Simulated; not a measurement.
# F12Zr2V2, PBEsol: a self-consistent calculation at fixed positions

Program: an electronic-structure code (development build), plane waves with its own PAW datasets. The cell is a slab in vacuum. It was generated, and needn't be a real material.

## Input

Lengths are in Å, energies in eV and positions fractional. Keys for the starting density, mixing and convergence are left out.

```yaml
crystal:
  lattice:
    - [5.855447, 0.0, 0.0]
    - [2.871174, -5.069372, 0.0]
    - [0.0, 0.0, 25.02266757]
  atoms:
    - { symbol: F, position: [0.348141, 0.380963, 0.36907112], spin: 0.0 }
    - { symbol: F, position: [0.713752, 0.736004, 0.55861906], spin: 0.0 }
    - { symbol: F, position: [0.382152, 0.843375, 0.38105011], spin: 0.0 }
    - { symbol: F, position: [0.703472, 0.186339, 0.56922715], spin: 0.0 }
    - { symbol: F, position: [0.043555, 0.049644, 0.46902079], spin: 0.0 }
    - { symbol: F, position: [0.391364, 0.39319, 0.660308], spin: 0.0 }
    - { symbol: F, position: [0.052827, 0.545489, 0.47845465], spin: 0.0 }
    - { symbol: F, position: [0.35923, 0.898269, 0.65437017], spin: 0.0 }
    - { symbol: F, position: [0.520733, 0.030338, 0.4745936], spin: 0.0 }
    - { symbol: F, position: [0.887696, 0.384513, 0.65214755], spin: 0.0 }
    - { symbol: F, position: [0.885031, 0.326561, 0.3778016], spin: 0.0 }
    - { symbol: F, position: [0.276045, 0.635142, 0.56955717], spin: 0.0 }
    - { symbol: Zr, position: [0.213596, 0.184689, 0.43058201], spin: 0.0 }
    - { symbol: Zr, position: [0.567561, 0.523487, 0.61324457], spin: 0.0 }
    - { symbol: V, position: [0.531547, 0.544696, 0.339692], spin: 2.0 }
    - { symbol: V, position: [0.885542, 0.928326, 0.52438301], spin: 2.0 }
kpoints:
  mp_grid: { grid: [4, 4, 1], shift: [0.0, 0.0, 0.0] }
magnetization:
  spin_polarized: true
scf:
  occupations: { method: fermi_dirac }
hamiltonian:
  pseudopotentials: { kind: paw }
  xc: pbesol
efield:
  axis: 3
  dipole_correction: true
basis:
  ecutwfc: 420
```

## Result

- Free energy: -23642.8337 eV per cell, -1477.6771 eV per atom (its zero depends on the PAW datasets)
- Energy extrapolated to zero smearing: -23642.7135 eV per cell
- Valence electrons: 134
- k-points at the start of the run: 10
- Spin: collinear
- Total spin moment of the cell: about 6.0 μB

Electrons near each atom are the smooth valence density's integral over a sphere (radii in Å: F 0.96, Zr 1.40, V 1.40). The spheres may overlap, only waves up to 11 Å⁻¹ are summed, and the values aren't ionic charges. The spin moments are the program's own, from other spheres that don't overlap.

| Atom | Electrons | Spin moment, μB |
|---|---|---|
| F 1 | 6.72 | 0.01 |
| F 2 | 6.69 | 0.00 |
| F 3 | 6.77 | 0.01 |
| F 4 | 6.81 | 0.03 |
| F 5 | 6.83 | 0.00 |
| F 6 | 6.66 | -0.02 |
| F 7 | 6.66 | 0.00 |
| F 8 | 6.57 | -0.14 |
| F 9 | 6.73 | 0.00 |
| F 10 | 6.70 | -0.01 |
| F 11 | 6.71 | 0.01 |
| F 12 | 6.78 | -0.01 |
| Zr 13 | 10.55 | 0.08 |
| Zr 14 | 10.77 | 0.00 |
| V 15 | 12.45 | 2.04 |
| V 16 | 12.50 | 1.64 |

Long-wave Fourier components of the smooth valence density, as its integral over the cell times exp(-iG·r), in electrons:

| h k l | d, Å | Re | Im |
|---|---|---|---|
| 0 0 1 | 25.023 | -106 | 1.69 |
| 0 0 2 | 12.511 | 41.3 | -2.27 |
| 0 0 3 | 8.341 | 13.9 | 1.79 |
| 0 0 4 | 6.256 | -28.9 | -1.82 |
| 1 0 0 | 5.095 | -14.9 | -3.21 |
| 0 1 0 | 5.069 | -11.0 | -4.27 |
| 1 1 0 | 5.046 | 13.9 | -10.2 |
| 0 0 5 | 5.005 | 8.43 | 3.72 |
| 1 0 1 | 4.993 | -2.68 | 0.93 |
| 1 0 -1 | 4.993 | 12.4 | 0.30 |
| 0 1 1 | 4.968 | -3.42 | 1.94 |
| 0 1 -1 | 4.968 | 5.30 | 1.93 |
| 1 1 1 | 4.946 | -13.0 | 4.92 |
| 1 1 -1 | 4.946 | -1.36 | 0.75 |

This state isn't known to be the ground state.
